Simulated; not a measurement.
# La6Sn14Co3, r2SCAN: a self-consistent calculation at fixed positions

Program: an electronic-structure code (development build), plane waves with its own PAW datasets. The cell is a crystal's, with a point defect. It was generated, and needn't be a real material.

## Input

Lengths are in Å, energies in eV and positions fractional. Keys for the starting density, mixing and convergence are left out.

```yaml
crystal:
  lattice:
    - [9.157809, 0.038132, -0.071489]
    - [2.232129, -14.156893, -0.313106]
    - [0.035822, -0.098411, -4.624634]
  atoms:
    - { symbol: La, position: [0.105298, 0.618607, 0.991703] }
    - { symbol: La, position: [0.612449, 0.625542, 0.977282] }
    - { symbol: La, position: [0.417193, 0.388624, 0.982235] }
    - { symbol: La, position: [0.899221, 0.370712, 0.015477] }
    - { symbol: Sn, position: [0.064758, 0.818924, 0.52005] }
    - { symbol: Sn, position: [0.535597, 0.817876, 0.493426] }
    - { symbol: Sn, position: [0.437987, 0.16949, 0.485813] }
    - { symbol: Sn, position: [0.975561, 0.154885, 0.521396] }
    - { symbol: La, position: [0.229144, 0.009811, 0.502428] }
    - { symbol: La, position: [0.747849, 0.989651, 0.491752] }
    - { symbol: Sn, position: [0.004772, 0.990797, 0.012473] }
    - { symbol: Sn, position: [0.467705, 0.993903, 0.02851] }
    - { symbol: Sn, position: [0.131416, 0.433178, 0.493779] }
    - { symbol: Sn, position: [0.67302, 0.422823, 0.545691] }
    - { symbol: Sn, position: [0.33863, 0.578795, 0.51458] }
    - { symbol: Sn, position: [0.861221, 0.573465, 0.477642] }
    - { symbol: Sn, position: [0.206893, 0.18324, 0.976902] }
    - { symbol: Sn, position: [0.688617, 0.174234, 0.983204] }
    - { symbol: Sn, position: [0.280942, 0.818507, 0.041107] }
    - { symbol: Sn, position: [0.782445, 0.815084, 0.960955] }
    - { symbol: Co, position: [0.174001, 0.249322, 0.489458] }
    - { symbol: Co, position: [0.308645, 0.732248, 0.471908] }
    - { symbol: Co, position: [0.830025, 0.755883, 0.522204] }
kpoints:
  mp_grid: { grid: [2, 2, 4], shift: [0.5, 0.5, 0.0] }
magnetization:
  spin_polarized: false
scf:
  occupations: { method: fermi_dirac }
  lower_state_search: "off"
hamiltonian:
  pseudopotentials: { kind: paw }
  xc: r2scan
basis:
  ecutwfc: 500
```

## Result

- Free energy: -137532.6754 eV per cell, -5979.6815 eV per atom (its zero depends on the PAW datasets)
- Energy extrapolated to zero smearing: -137532.4715 eV per cell
- Valence electrons: 313
- k-points at the start of the run: 8
- Spin: not polarised

Electrons near each atom are the smooth valence density's integral over a sphere (radii in Å: La 1.40, Sn 1.40, Co 1.39). The spheres may overlap, only waves up to 11 Å⁻¹ are summed, and the values aren't ionic charges.

| Atom | Electrons |
|---|---|
| La 1 | 8.19 |
| La 2 | 8.15 |
| La 3 | 8.12 |
| La 4 | 8.17 |
| Sn 5 | 12.43 |
| Sn 6 | 12.29 |
| Sn 7 | 12.28 |
| Sn 8 | 12.36 |
| La 9 | 8.39 |
| La 10 | 8.22 |
| Sn 11 | 12.30 |
| Sn 12 | 12.24 |
| Sn 13 | 12.36 |
| Sn 14 | 12.35 |
| Sn 15 | 12.57 |
| Sn 16 | 12.39 |
| Sn 17 | 12.38 |
| Sn 18 | 12.13 |
| Sn 19 | 12.37 |
| Sn 20 | 12.43 |
| Co 21 | 16.91 |
| Co 22 | 17.26 |
| Co 23 | 16.93 |

Long-wave Fourier components of the smooth valence density, as its integral over the cell times exp(-iG·r), in electrons:

| h k l | d, Å | Re | Im |
|---|---|---|---|
| 0 1 0 | 14.156 | 16.5 | 20.7 |
| 1 0 0 | 9.052 | 13.7 | -22.0 |
| 1 1 0 | 8.210 | -14.1 | -9.15 |
| 1 -1 0 | 7.151 | 12.2 | 1.69 |
| 0 2 0 | 7.078 | -33.4 | -5.17 |
| 1 2 0 | 6.037 | -13.2 | 15.8 |
| 1 -2 0 | 5.207 | 6.27 | 12.7 |
| 0 3 0 | 4.719 | -35.7 | -20.4 |
| 0 0 1 | 4.621 | -53.1 | 3.00 |
| 2 0 0 | 4.526 | -27.7 | 5.38 |
| 2 1 0 | 4.513 | -18.5 | -14.2 |
| 1 3 0 | 4.471 | 14.1 | 2.72 |
| 0 1 1 | 4.449 | 27.3 | -19.0 |
| 0 1 -1 | 4.339 | 22.9 | -11.5 |

This state isn't known to be the ground state.
